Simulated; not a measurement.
# F6CuSn, PBE: a self-consistent calculation at fixed positions

Program: an electronic-structure code (development build), plane waves with its own PAW datasets. The cell matches entry 1537437 of the Crystallography Open Database, at 1.001 times its volume per atom.

## Input

Lengths are in Å, energies in eV and positions fractional. Keys for the starting density, mixing and convergence are left out.

```yaml
crystal:
  lattice:
    - [2.566192, 4.444774, 0.0]
    - [-2.566192, 4.444774, 0.0]
    - [-2.566192, 1.481588, 4.60881]
  atoms:
    - { symbol: F, position: [0.421, 0.56, 0.249] }
    - { symbol: F, position: [0.019, 0.172, 0.249] }
    - { symbol: F, position: [0.809, 0.77, 0.249] }
    - { symbol: F, position: [0.579, 0.44, 0.751] }
    - { symbol: F, position: [0.981, 0.828, 0.751] }
    - { symbol: F, position: [0.191, 0.23, 0.751] }
    - { symbol: Cu, position: [0.5, 0.0, 0.5] }
    - { symbol: Sn, position: [0.0, 0.0, 0.0] }
kpoints:
  mp_grid: { grid: [4, 5, 4], shift: [0.0, 0.0, 0.5] }
magnetization:
  spin_polarized: false
scf:
  occupations: { method: fermi_dirac, width: 0.0752 }
  lower_state_search: "off"
hamiltonian:
  pseudopotentials: { kind: paw }
  xc: pbe
basis:
  ecutwfc: 420
```

## Result

- Free energy: -17497.5328 eV per cell, -2187.1916 eV per atom (its zero depends on the PAW datasets)
- Energy extrapolated to zero smearing: -17497.4500 eV per cell
- Valence electrons: 75
- k-points at the start of the run: 40
- Spin: not polarised

Electrons near each atom are the smooth valence density's integral over a sphere (radii in Å: F 0.96, Cu 1.40, Sn 1.40). The spheres may overlap, only waves up to 11 Å⁻¹ are summed, and the values aren't ionic charges.

| Atom | Electrons |
|---|---|
| F 1 | 6.69 |
| F 2 | 6.69 |
| F 3 | 6.69 |
| F 4 | 6.69 |
| F 5 | 6.69 |
| F 6 | 6.69 |
| Cu 7 | 17.61 |
| Sn 8 | 13.03 |

Long-wave Fourier components of the smooth valence density, as its integral over the cell times exp(-iG·r), in electrons:

| h k l | d, Å | Re | Im |
|---|---|---|---|
| 0 0 1 | 4.609 | -5.77 | 0.00 |
| 1 0 0 | 4.231 | -0.15 | 0.00 |
| 1 1 0 | 4.231 | -0.15 | 0.00 |
| 0 1 1 | 4.231 | -0.15 | 0.00 |
| 1 0 -1 | 3.739 | 20.8 | 0.00 |
| 1 1 1 | 3.739 | 20.8 | 0.00 |
| 0 1 0 | 3.739 | 20.8 | 0.00 |
| 1 1 -1 | 2.729 | 24.7 | 0.00 |
| 0 1 2 | 2.729 | 24.7 | 0.00 |
| 1 0 1 | 2.729 | 24.7 | 0.00 |
| 2 1 0 | 2.566 | 7.22 | 0.00 |
| 1 2 1 | 2.566 | 7.22 | 0.00 |
| 1 -1 -1 | 2.566 | 7.22 | 0.00 |
| 0 1 -1 | 2.348 | -10.8 | 0.00 |

This state isn't known to be the ground state.
